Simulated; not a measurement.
# F12As2K2, r2SCAN: a self-consistent calculation at fixed positions

Program: an electronic-structure code (development build), plane waves with its own PAW datasets. The cell is a slab in vacuum. It was generated, and needn't be a real material.

## Input

Lengths are in Å, energies in eV and positions fractional. Keys for the starting density, mixing and convergence are left out.

```yaml
crystal:
  lattice:
    - [4.952017, 0.0, 0.0]
    - [-0.736003, 4.956933, 0.0]
    - [0.0, 0.0, 26.04120782]
  atoms:
    - { symbol: F, position: [0.143184, 0.156692, 0.4522217] }
    - { symbol: F, position: [0.003093, 0.988356, 0.64059689] }
    - { symbol: F, position: [0.913365, 0.263736, 0.32663185] }
    - { symbol: F, position: [0.720496, 0.06239, 0.51938688] }
    - { symbol: F, position: [0.238149, 0.898391, 0.32640575] }
    - { symbol: F, position: [0.115034, 0.734863, 0.51790083] }
    - { symbol: F, position: [0.560519, 0.609439, 0.47976864] }
    - { symbol: F, position: [0.418427, 0.440741, 0.67359425] }
    - { symbol: F, position: [0.970202, 0.634632, 0.41586797] }
    - { symbol: F, position: [0.787674, 0.508915, 0.60638274] }
    - { symbol: F, position: [0.650955, 0.001196, 0.41253156] }
    - { symbol: F, position: [0.456576, 0.824517, 0.59821429] }
    - { symbol: As, position: [0.834244, 0.841653, 0.46587173] }
    - { symbol: As, position: [0.723907, 0.730333, 0.65498515] }
    - { symbol: K, position: [0.456692, 0.411887, 0.3663995] }
    - { symbol: K, position: [0.279955, 0.294049, 0.55949807] }
kpoints:
  mp_grid: { grid: [4, 4, 1], shift: [0.5, 0.0, 0.0] }
magnetization:
  spin_polarized: false
scf:
  occupations: { method: fermi_dirac }
  lower_state_search: "off"
hamiltonian:
  pseudopotentials: { kind: paw }
  xc: r2scan
efield:
  axis: 3
  dipole_correction: true
basis:
  ecutwfc: 500
```

## Result

- Free energy: -22527.1075 eV per cell, -1407.9442 eV per atom (its zero depends on the PAW datasets)
- Energy extrapolated to zero smearing: -22526.8851 eV per cell
- Valence electrons: 132
- k-points at the start of the run: 8
- Spin: not polarised

Electrons near each atom are the smooth valence density's integral over a sphere (radii in Å: F 0.96, As 1.40, K 1.40). The spheres may overlap, only waves up to 11 Å⁻¹ are summed, and the values aren't ionic charges.

| Atom | Electrons |
|---|---|
| F 1 | 6.61 |
| F 2 | 6.71 |
| F 3 | 6.41 |
| F 4 | 6.67 |
| F 5 | 6.40 |
| F 6 | 6.62 |
| F 7 | 6.78 |
| F 8 | 6.63 |
| F 9 | 6.67 |
| F 10 | 6.76 |
| F 11 | 6.67 |
| F 12 | 6.62 |
| As 13 | 15.16 |
| As 14 | 14.68 |
| K 15 | 7.79 |
| K 16 | 7.80 |

Long-wave Fourier components of the smooth valence density, as its integral over the cell times exp(-iG·r), in electrons:

| h k l | d, Å | Re | Im |
|---|---|---|---|
| 0 0 1 | 26.041 | -102 | 4.81 |
| 0 0 2 | 13.021 | 36.3 | -4.54 |
| 0 0 3 | 8.680 | 13.9 | -2.59 |
| 0 0 4 | 6.510 | -19.3 | 13.4 |
| 0 0 5 | 5.208 | -5.44 | -21.4 |
| 0 1 0 | 4.957 | 5.08 | 21.1 |
| 1 0 0 | 4.898 | 2.56 | 17.7 |
| 0 1 1 | 4.870 | -17.7 | -24.8 |
| 0 1 -1 | 4.870 | 4.91 | -11.2 |
| 1 0 1 | 4.814 | -10.8 | -22.7 |
| 1 0 -1 | 4.814 | 3.92 | -7.01 |
| 0 1 2 | 4.633 | 20.0 | 17.6 |
| 0 1 -2 | 4.633 | -2.23 | 3.64 |
| 1 0 2 | 4.585 | 10.6 | 16.2 |

This state isn't known to be the ground state.
